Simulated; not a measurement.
# P2Co2Nb8, a composed functional: a self-consistent calculation at fixed positions

Program: an electronic-structure code (development build), plane waves with its own PAW datasets. The cell is strained, with displaced atoms. It was generated, and needn't be a real material.

## Input

Lengths are in Å, energies in eV and positions fractional. Keys for the starting density, mixing and convergence are left out.

```yaml
crystal:
  lattice:
    - [5.955118, 0.135484, -0.122509]
    - [0.135484, 6.276037, 0.050833]
    - [-0.100042, 0.04151, 4.9061]
  atoms:
    - { symbol: P, position: [0.499138, 0.502065, 0.252028] }
    - { symbol: P, position: [0.501858, 0.501395, 0.74865] }
    - { symbol: Co, position: [0.000362, 0.00424, 0.252165] }
    - { symbol: Co, position: [0.001772, 0.005084, 0.73901] }
    - { symbol: Nb, position: [0.162547, 0.653908, 0.006072] }
    - { symbol: Nb, position: [0.334305, 0.164414, 0.998645] }
    - { symbol: Nb, position: [0.837417, 0.340327, 0.006295] }
    - { symbol: Nb, position: [0.658907, 0.836036, 0.002223] }
    - { symbol: Nb, position: [0.166586, 0.341998, 0.497895] }
    - { symbol: Nb, position: [0.342358, 0.840371, 0.507519] }
    - { symbol: Nb, position: [0.8379, 0.652037, 0.50419] }
    - { symbol: Nb, position: [0.670148, 0.159647, 0.505287] }
kpoints:
  mp_grid: { grid: [3, 3, 4], shift: [0.0, 0.5, 0.5] }
magnetization:
  spin_polarized: false
scf:
  occupations: { method: gaussian, width: 0.0753 }
  lower_state_search: "off"
hamiltonian:
  pseudopotentials: { kind: paw }
  xc: { exchange: { slater: 0.72, b88: 0.28 }, correlation: pbesol }
basis:
  ecutwfc: 420
```

## Result

- Free energy: -47211.5067 eV per cell, -3934.2922 eV per atom (its zero depends on the PAW datasets)
- Energy extrapolated to zero smearing: -47211.4927 eV per cell
- Valence electrons: 148
- k-points at the start of the run: 18
- Spin: not polarised

Electrons near each atom are the smooth valence density's integral over a sphere (radii in Å: P 1.39, Co 1.39, Nb 1.40). The spheres may overlap, only waves up to 11 Å⁻¹ are summed, and the values aren't ionic charges.

| Atom | Electrons |
|---|---|
| P 1 | 5.33 |
| P 2 | 5.32 |
| Co 3 | 17.30 |
| Co 4 | 17.32 |
| Nb 5 | 11.55 |
| Nb 6 | 11.52 |
| Nb 7 | 11.58 |
| Nb 8 | 11.49 |
| Nb 9 | 11.58 |
| Nb 10 | 11.54 |
| Nb 11 | 11.53 |
| Nb 12 | 11.55 |

Long-wave Fourier components of the smooth valence density, as its integral over the cell times exp(-iG·r), in electrons:

| h k l | d, Å | Re | Im |
|---|---|---|---|
| 0 1 0 | 6.271 | 22.3 | -1.31 |
| 1 0 0 | 5.947 | 23.6 | -0.15 |
| 0 0 1 | 4.902 | -1.31 | 0.07 |
| 1 1 0 | 4.415 | 14.2 | -1.80 |
| 1 -1 0 | 4.221 | 14.4 | 1.70 |
| 0 1 1 | 3.896 | -1.51 | 0.67 |
| 1 0 -1 | 3.862 | -1.15 | 0.26 |
| 0 1 -1 | 3.829 | -1.22 | -0.58 |
| 1 0 1 | 3.708 | -1.04 | -1.03 |
| 1 1 -1 | 3.311 | -1.82 | 0.27 |
| 1 -1 -1 | 3.267 | -1.08 | 0.05 |
| 1 1 1 | 3.251 | -1.13 | 0.11 |
| 0 2 0 | 3.135 | 6.02 | -1.99 |
| 1 -1 1 | 3.135 | -0.09 | -0.02 |

This state isn't known to be the ground state.
